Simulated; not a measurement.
# K3GaF6, HSE06: a self-consistent calculation at fixed positions

Program: an electronic-structure code (development build), plane waves with its own PAW datasets. The cell is a known structure type with other elements put in, then strained and with its atoms displaced. It was generated, and needn't be a real material.

## Input

Lengths are in Å, energies in eV and positions fractional. Keys for the starting density, mixing and convergence are left out.

```yaml
crystal:
  lattice:
    - [0.023411, 4.563274, 4.335306]
    - [4.379931, -0.061784, 4.420501]
    - [4.390259, 4.658798, -0.072113]
  atoms:
    - { symbol: K, position: [0.729287, 0.769288, 0.76702] }
    - { symbol: K, position: [0.244663, 0.249382, 0.251936] }
    - { symbol: K, position: [0.040408, 0.001349, 0.963572] }
    - { symbol: Ga, position: [0.494152, 0.513799, 0.489516] }
    - { symbol: F, position: [0.268079, 0.725241, 0.693873] }
    - { symbol: F, position: [0.703841, 0.297566, 0.719462] }
    - { symbol: F, position: [0.700672, 0.310488, 0.28806] }
    - { symbol: F, position: [0.318009, 0.696374, 0.274599] }
    - { symbol: F, position: [0.71035, 0.713118, 0.273085] }
    - { symbol: F, position: [0.287323, 0.289452, 0.71725] }
kpoints:
  mp_grid: { grid: [3, 2, 2], shift: [0, 0, 0] }
magnetization:
  spin_polarized: false
scf:
  occupations: { method: cold, width: 0.0294 }
hamiltonian:
  pseudopotentials: { kind: paw }
  xc: hse06
basis:
  ecutwfc: 420
```

## Result

The hybrid ran on the mesh above. Its free energy and density were then corrected to a 4×4×4 mesh, by adding the change that a PBE run showed between the two meshes.

- Free energy: -13259.3323 eV per cell, -1325.9332 eV per atom (its zero depends on the PAW datasets)
- Valence electrons: 82
- k-points at the start of the run: 8
- Spin: not polarised

Electrons near each atom are the smooth valence density's integral over a sphere (radii in Å: K 1.40, Ga 1.40, F 0.96). The spheres may overlap, only waves up to 11 Å⁻¹ are summed, and the values aren't ionic charges.

| Atom | Electrons |
|---|---|
| K 1 | 7.77 |
| K 2 | 7.77 |
| K 3 | 7.90 |
| Ga 4 | 13.83 |
| F 5 | 6.79 |
| F 6 | 6.73 |
| F 7 | 6.81 |
| F 8 | 6.79 |
| F 9 | 6.78 |
| F 10 | 6.77 |

Long-wave Fourier components of the smooth valence density, as its integral over the cell times exp(-iG·r), in electrons:

| h k l | d, Å | Re | Im |
|---|---|---|---|
| 0 0 1 | 5.229 | -11.8 | 0.53 |
| 0 1 0 | 5.214 | -13.7 | 1.13 |
| 1 1 1 | 5.123 | -16.1 | -0.59 |
| 1 0 0 | 5.087 | -15.3 | -2.14 |
| 1 0 1 | 4.640 | 18.4 | 3.67 |
| 1 1 0 | 4.412 | 18.0 | -3.33 |
| 0 1 1 | 4.373 | 18.6 | 4.12 |
| 0 1 -1 | 3.254 | 15.8 | -4.22 |
| 1 1 2 | 3.195 | 16.5 | 0.67 |
| 1 -1 0 | 3.170 | 17.2 | 0.13 |
| 2 1 1 | 3.143 | 16.5 | 1.65 |
| 1 2 1 | 3.111 | 17.0 | -1.54 |
| 1 0 -1 | 3.101 | 14.8 | -2.38 |
| 1 0 2 | 2.801 | -2.37 | -1.61 |

This state isn't known to be the ground state.
